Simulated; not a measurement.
# C2O6Li4, r2SCAN: a self-consistent calculation at fixed positions

Program: an electronic-structure code (development build), plane waves with its own PAW datasets. The cell matches entry 1531432 of the Crystallography Open Database, at 1.032 times its volume per atom.

## Input

Lengths are in Å, energies in eV and positions fractional. Keys for the starting density, mixing and convergence are left out.

```yaml
crystal:
  lattice:
    - [4.50418708, 0.0, 0.0]
    - [-2.25209354, 3.90073839, 0.0]
    - [0.0, 0.0, 5.17989599]
  atoms:
    - { symbol: C, position: [0.0, 0.0, 0.25] }
    - { symbol: C, position: [0.0, 0.0, 0.75] }
    - { symbol: O, position: [0.2911, 0.0, 0.25] }
    - { symbol: O, position: [0.2911, 0.2911, 0.75] }
    - { symbol: O, position: [0.0, 0.2911, 0.25] }
    - { symbol: O, position: [0.7089, 0.0, 0.75] }
    - { symbol: O, position: [0.7089, 0.7089, 0.25] }
    - { symbol: O, position: [0.0, 0.7089, 0.75] }
    - { symbol: Li, position: [0.3333, 0.6667, 0.0] }
    - { symbol: Li, position: [0.6666, 0.3333, 0.5] }
    - { symbol: Li, position: [0.6667, 0.3333, 0.0] }
    - { symbol: Li, position: [0.3334, 0.6667, 0.5] }
kpoints:
  mp_grid: { grid: [5, 5, 4], shift: [0.0, 0.0, 0.5] }
magnetization:
  spin_polarized: false
scf:
  occupations: { method: fermi_dirac }
  lower_state_search: "off"
hamiltonian:
  pseudopotentials: { kind: paw }
  xc: r2scan
basis:
  ecutwfc: 500
```

## Result

- Free energy: -4743.2789 eV per cell, -395.2732 eV per atom (its zero depends on the PAW datasets)
- Energy extrapolated to zero smearing: -4743.2789 eV per cell
- Valence electrons: 56
- k-points at the start of the run: 30
- Spin: not polarised

Electrons near each atom are the smooth valence density's integral over a sphere (radii in Å: C 1.06, O 0.95, Li 1.40). The spheres may overlap, only waves up to 11 Å⁻¹ are summed, and the values aren't ionic charges.

| Atom | Electrons |
|---|---|
| C 1 | 5.69 |
| C 2 | 5.69 |
| O 3 | 6.00 |
| O 4 | 6.00 |
| O 5 | 6.00 |
| O 6 | 6.00 |
| O 7 | 6.00 |
| O 8 | 6.00 |
| Li 9 | 3.56 |
| Li 10 | 3.56 |
| Li 11 | 3.56 |
| Li 12 | 3.56 |

Long-wave Fourier components of the smooth valence density, as its integral over the cell times exp(-iG·r), in electrons:

| h k l | d, Å | Re | Im |
|---|---|---|---|
| 1 0 0 | 3.901 | 5.69 | 0.00 |
| 1 -1 0 | 3.901 | 5.69 | 0.00 |
| 0 1 0 | 3.901 | 5.69 | 0.00 |
| 0 0 2 | 2.590 | -20.9 | 0.00 |
| 2 -1 0 | 2.252 | -0.72 | 0.00 |
| 1 1 0 | 2.252 | -0.72 | 0.00 |
| 1 -2 0 | 2.252 | -0.72 | 0.00 |
| 1 0 2 | 2.158 | -8.88 | 0.00 |
| 1 0 -2 | 2.158 | -8.88 | 0.00 |
| 1 -1 2 | 2.158 | -8.88 | 0.00 |
| 1 -1 -2 | 2.158 | -8.88 | 0.00 |
| 0 1 2 | 2.158 | -8.88 | 0.00 |
| 0 1 -2 | 2.158 | -8.88 | 0.00 |
| 2 -1 1 | 2.065 | 15.5 | 0.00 |

This state isn't known to be the ground state.
